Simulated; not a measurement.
# Sb2As2I2, PBE: a self-consistent calculation at fixed positions

Program: an electronic-structure code (development build), plane waves with its own PAW datasets. The cell is a known structure type with other elements put in, then strained and with its atoms displaced. It was generated, and needn't be a real material.

## Input

Lengths are in Å, energies in eV and positions fractional. Keys for the starting density, mixing and convergence are left out.

```yaml
crystal:
  lattice:
    - [7.301682, -0.153155, 0.057499]
    - [0.303796, 5.569741, 3.785865]
    - [-1.085989, -0.987913, 3.86779]
  atoms:
    - { symbol: Sb, position: [0.735266, 0.502145, 0.663834] }
    - { symbol: Sb, position: [0.26282, 0.506544, 0.378123] }
    - { symbol: As, position: [0.109964, 0.248812, 0.938336] }
    - { symbol: As, position: [0.949513, 0.766705, 0.093777] }
    - { symbol: I, position: [0.654393, 0.183527, 0.256247] }
    - { symbol: I, position: [0.354675, 0.867256, 0.778243] }
kpoints:
  mp_grid: { grid: [3, 3, 5], shift: [0.5, 0.0, 0.5] }
magnetization:
  spin_polarized: false
scf:
  occupations: { method: fermi_dirac }
  lower_state_search: "off"
hamiltonian:
  pseudopotentials: { kind: paw }
  xc: pbe
basis:
  ecutwfc: 420
```

## Result

- Free energy: -37705.8659 eV per cell, -6284.3110 eV per atom (its zero depends on the PAW datasets)
- Energy extrapolated to zero smearing: -37705.7926 eV per cell
- Valence electrons: 94
- k-points at the start of the run: 23
- Spin: not polarised

Electrons near each atom are the smooth valence density's integral over a sphere (radii in Å: Sb 1.40, As 1.40, I 1.40). The spheres may overlap, only waves up to 11 Å⁻¹ are summed, and the values aren't ionic charges.

| Atom | Electrons |
|---|---|
| Sb 1 | 12.86 |
| Sb 2 | 12.97 |
| As 3 | 13.68 |
| As 4 | 13.73 |
| I 5 | 15.06 |
| I 6 | 15.03 |

Long-wave Fourier components of the smooth valence density, as its integral over the cell times exp(-iG·r), in electrons:

| h k l | d, Å | Re | Im |
|---|---|---|---|
| 1 0 0 | 7.019 | 3.45 | -4.01 |
| 0 1 0 | 6.349 | -8.34 | -1.91 |
| 1 1 0 | 5.021 | 1.32 | 0.68 |
| 1 -1 0 | 4.449 | -11.4 | -5.10 |
| 0 1 1 | 3.862 | 6.24 | 1.26 |
| 1 0 -1 | 3.786 | 9.26 | -0.29 |
| 0 0 1 | 3.775 | 8.79 | -0.53 |
| 1 -1 -1 | 3.725 | 2.42 | -3.61 |
| 2 0 0 | 3.510 | -15.5 | -4.03 |
| 2 1 0 | 3.242 | -17.5 | 11.2 |
| 0 2 0 | 3.175 | -10.2 | 3.74 |
| 1 1 1 | 3.121 | 32.7 | -8.10 |
| 1 2 0 | 3.034 | -1.04 | -1.53 |
| 2 0 -1 | 3.016 | 28.6 | 1.78 |

This state isn't known to be the ground state.
